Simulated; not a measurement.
# Ag3Sn3Ce3, a composed functional: a self-consistent calculation at fixed positions

Program: an electronic-structure code (development build), plane waves with its own PAW datasets. The cell is a known structure type with other elements put in, at an estimated volume. It was generated, and needn't be a real material.

## Input

Lengths are in Å, energies in eV and positions fractional. Keys for the starting density, mixing and convergence are left out.

```yaml
crystal:
  lattice:
    - [3.774448, 6.537533, 0.0]
    - [-3.774448, 6.537533, 0.0]
    - [0.0, 0.0, 4.451935]
  atoms:
    - { symbol: Ag, position: [0.2498, 0.7502, 0.5] }
    - { symbol: Ag, position: [0.7502, 0.0, 0.5] }
    - { symbol: Ag, position: [0.0, 0.2498, 0.5] }
    - { symbol: Sn, position: [0.0, 0.0, 0.0] }
    - { symbol: Sn, position: [0.3333, 0.3334, 0.5] }
    - { symbol: Sn, position: [0.6667, 0.6666, 0.5] }
    - { symbol: Ce, position: [0.5825, 0.4175, 0.0] }
    - { symbol: Ce, position: [0.4175, 0.0, 0.0] }
    - { symbol: Ce, position: [0.0, 0.5825, 0.0] }
kpoints:
  mp_grid: { grid: [3, 3, 4], shift: [0.0, 0.0, 0.0] }
magnetization:
  spin_polarized: false
scf:
  occupations: { method: fermi_dirac, width: 0.0237 }
  lower_state_search: "off"
hamiltonian:
  pseudopotentials: { kind: paw }
  xc: { exchange: { rpw86: 0.3, pbe: 0.7 }, correlation: pbesol }
basis:
  ecutwfc: 420
```

## Result

- Free energy: -60800.8345 eV per cell, -6755.6483 eV per atom (its zero depends on the PAW datasets)
- Energy extrapolated to zero smearing: -60800.7957 eV per cell
- Valence electrons: 135
- k-points at the start of the run: 12
- Spin: not polarised

Electrons near each atom are the smooth valence density's integral over a sphere (radii in Å: Ag 1.40, Sn 1.40, Ce 1.40). The spheres may overlap, only waves up to 11 Å⁻¹ are summed, and the values aren't ionic charges.

| Atom | Electrons |
|---|---|
| Ag 1 | 18.10 |
| Ag 2 | 18.10 |
| Ag 3 | 18.10 |
| Sn 4 | 12.41 |
| Sn 5 | 12.49 |
| Sn 6 | 12.49 |
| Ce 7 | 9.34 |
| Ce 8 | 9.34 |
| Ce 9 | 9.34 |

Long-wave Fourier components of the smooth valence density, as the integral over the cell of the density times exp(-iG·r), in electrons:

| h k l | d, Å | Re | Im |
|---|---|---|---|
| 0 1 0 | 6.537 | 10.3 | 0.00 |
| 1 1 0 | 6.537 | 10.3 | 0.00 |
| 1 0 0 | 6.537 | 10.3 | 0.00 |
| 0 0 1 | 4.452 | -35.2 | 0.00 |
| 1 2 0 | 3.774 | 7.12 | 17.3 |
| 1 -1 0 | 3.774 | 7.12 | 17.3 |
| 2 1 0 | 3.774 | 7.12 | -17.3 |
| 0 1 1 | 3.680 | 0.28 | 0.00 |
| 0 1 -1 | 3.680 | 0.28 | 0.00 |
| 1 0 1 | 3.680 | 0.28 | 0.00 |
| 1 0 -1 | 3.680 | 0.28 | 0.00 |
| 1 1 1 | 3.680 | 0.28 | 0.00 |
| 1 1 -1 | 3.680 | 0.28 | 0.00 |
| 0 2 0 | 3.269 | -2.98 | 0.00 |

This state isn't known to be the ground state. Spin polarisation was switched off, and a magnetic state may lie much lower.
